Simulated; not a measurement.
# Dy4In2Ge4, r2SCAN: a self-consistent calculation at fixed positions

Program: an electronic-structure code (development build), plane waves with its own PAW datasets. The cell is disordered. It was generated, and needn't be a real material.

## Input

Lengths are in Å, energies in eV and positions fractional. Keys for the starting density, mixing and convergence are left out.

```yaml
crystal:
  lattice:
    - [6.910504, -0.562471, 0.277818]
    - [0.920858, 5.544555, -0.086224]
    - [-0.596361, 0.403793, 5.945049]
  atoms:
    - { symbol: Dy, position: [0.144238, 0.958959, 0.992843] }
    - { symbol: Dy, position: [0.831055, 0.604079, 0.15466] }
    - { symbol: Dy, position: [0.130269, 0.555593, 0.605239] }
    - { symbol: Dy, position: [0.405776, 0.101856, 0.44245] }
    - { symbol: In, position: [0.526037, 0.591456, 0.459175] }
    - { symbol: In, position: [0.504213, 0.444439, 0.879786] }
    - { symbol: Ge, position: [0.53971, 0.991473, 0.918186] }
    - { symbol: Ge, position: [0.822565, 0.141633, 0.46836] }
    - { symbol: Ge, position: [0.776478, 0.792285, 0.703311] }
    - { symbol: Ge, position: [0.215858, 0.432901, 0.111279] }
kpoints:
  mp_grid: { grid: [3, 3, 3], shift: [0.0, 0.5, 0.0] }
magnetization:
  spin_polarized: false
scf:
  occupations: { method: fermi_dirac }
  lower_state_search: standard
hamiltonian:
  pseudopotentials: { kind: paw }
  xc: r2scan
basis:
  ecutwfc: 500
```

## Result

- Free energy: -70890.2902 eV per cell, -7089.0290 eV per atom (its zero depends on the PAW datasets)
- Energy extrapolated to zero smearing: -70889.6909 eV per cell
- Valence electrons: 162
- k-points at the start of the run: 14
- Spin: not polarised

Electrons near each atom are the smooth valence density's integral over a sphere (radii in Å: Dy 1.40, In 1.40, Ge 1.40). The spheres may overlap, only waves up to 11 Å⁻¹ are summed, and the values aren't ionic charges.

| Atom | Electrons |
|---|---|
| Dy 1 | 17.90 |
| Dy 2 | 17.99 |
| Dy 3 | 17.95 |
| Dy 4 | 17.96 |
| In 5 | 11.84 |
| In 6 | 11.84 |
| Ge 7 | 13.11 |
| Ge 8 | 12.86 |
| Ge 9 | 13.31 |
| Ge 10 | 13.23 |

Long-wave Fourier components of the smooth valence density, as its integral over the cell times exp(-iG·r), in electrons:

| h k l | d, Å | Re | Im |
|---|---|---|---|
| 1 0 0 | 6.899 | -7.70 | -4.52 |
| 0 0 1 | 5.971 | -0.81 | 3.34 |
| 0 1 0 | 5.597 | -6.73 | 10.4 |
| 1 0 -1 | 4.675 | 8.24 | -3.21 |
| 1 1 0 | 4.540 | -24.8 | 15.2 |
| 1 0 1 | 4.370 | 4.84 | -13.7 |
| 1 -1 0 | 4.176 | 5.14 | -10.3 |
| 0 1 1 | 4.169 | -7.92 | 15.7 |
| 0 1 -1 | 4.003 | 13.7 | 1.46 |
| 1 1 -1 | 3.635 | 14.6 | -14.8 |
| 1 1 1 | 3.593 | -14.8 | -5.67 |
| 1 -1 -1 | 3.543 | 23.5 | -18.7 |
| 2 0 0 | 3.450 | -6.31 | -3.43 |
| 1 -1 1 | 3.313 | 2.92 | -16.8 |

This state isn't known to be the ground state.
